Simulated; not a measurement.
# Sb4Os8, a composed functional: a self-consistent calculation at fixed positions

Program: an electronic-structure code (development build), plane waves with its own PAW datasets. The cell is a known structure type with other elements put in, at an estimated volume. It was generated, and needn't be a real material.

## Input

Lengths are in Å, energies in eV and positions fractional. Keys for the starting density, mixing and convergence are left out.

```yaml
crystal:
  lattice:
    - [0.0, 5.251086, 0.0]
    - [6.547025, -2.625543, 0.0]
    - [1.469918, 0.0, -5.659307]
  atoms:
    - { symbol: Sb, position: [0.5, 0.5, 0.0] }
    - { symbol: Sb, position: [0.0, 0.5, 0.5] }
    - { symbol: Sb, position: [0.2865, 0.0, 0.75] }
    - { symbol: Sb, position: [0.7135, 0.0, 0.25] }
    - { symbol: Os, position: [0.2424, 0.3816, 0.3251] }
    - { symbol: Os, position: [0.8608, 0.6184, 0.1749] }
    - { symbol: Os, position: [0.7576, 0.6184, 0.6749] }
    - { symbol: Os, position: [0.1392, 0.3816, 0.8251] }
    - { symbol: Os, position: [0.5078, 0.1892, 0.0363] }
    - { symbol: Os, position: [0.3186, 0.8108, 0.4637] }
    - { symbol: Os, position: [0.4922, 0.8108, 0.9637] }
    - { symbol: Os, position: [0.6814, 0.1892, 0.5363] }
kpoints:
  mp_grid: { grid: [4, 3, 3], shift: [0.0, 0.5, 0.0] }
magnetization:
  spin_polarized: false
scf:
  occupations: { method: fermi_dirac }
  lower_state_search: "off"
hamiltonian:
  pseudopotentials: { kind: paw }
  xc:
    exchange: { pbe: { weight: 1.0, kappa: 0.913, mu: 0.1278 } }
    correlation: lda
basis:
  ecutwfc: 420
```

## Result

- Free energy: -116450.9495 eV per cell, -9704.2458 eV per atom (its zero depends on the PAW datasets)
- Energy extrapolated to zero smearing: -116450.7278 eV per cell
- Valence electrons: 188
- k-points at the start of the run: 19
- Spin: not polarised

Electrons near each atom are the smooth valence density's integral over a sphere (radii in Å: Sb 1.40, Os 1.40). The spheres may overlap, only waves up to 11 Å⁻¹ are summed, and the values aren't ionic charges.

| Atom | Electrons |
|---|---|
| Sb 1 | 16.45 |
| Sb 2 | 16.45 |
| Sb 3 | 14.37 |
| Sb 4 | 14.37 |
| Os 5 | 15.62 |
| Os 6 | 15.62 |
| Os 7 | 15.62 |
| Os 8 | 15.62 |
| Os 9 | 15.74 |
| Os 10 | 15.74 |
| Os 11 | 15.74 |
| Os 12 | 15.74 |

Long-wave Fourier components of the smooth valence density, as its integral over the cell times exp(-iG·r), in electrons:

| h k l | d, Å | Re | Im |
|---|---|---|---|
| 0 1 0 | 6.337 | -20.4 | 0.00 |
| 1 0 0 | 4.851 | -24.0 | 0.00 |
| 1 -1 0 | 4.851 | -24.0 | 0.00 |
| 1 0 1 | 3.872 | -16.4 | 0.00 |
| 1 -1 -1 | 3.872 | 16.4 | 0.00 |
| 1 0 -1 | 3.520 | -37.4 | 0.00 |
| 1 -1 1 | 3.520 | 37.4 | 0.00 |
| 1 1 0 | 3.292 | -31.3 | 0.00 |
| 1 -2 0 | 3.292 | -31.3 | 0.00 |
| 0 2 0 | 3.168 | 12.7 | 0.00 |
| 1 1 1 | 3.124 | 25.6 | 0.00 |
| 1 -2 -1 | 3.124 | -25.6 | 0.00 |
| 0 1 2 | 2.866 | -2.61 | 0.00 |
| 0 0 2 | 2.830 | 10.8 | 0.00 |

This state isn't known to be the ground state.
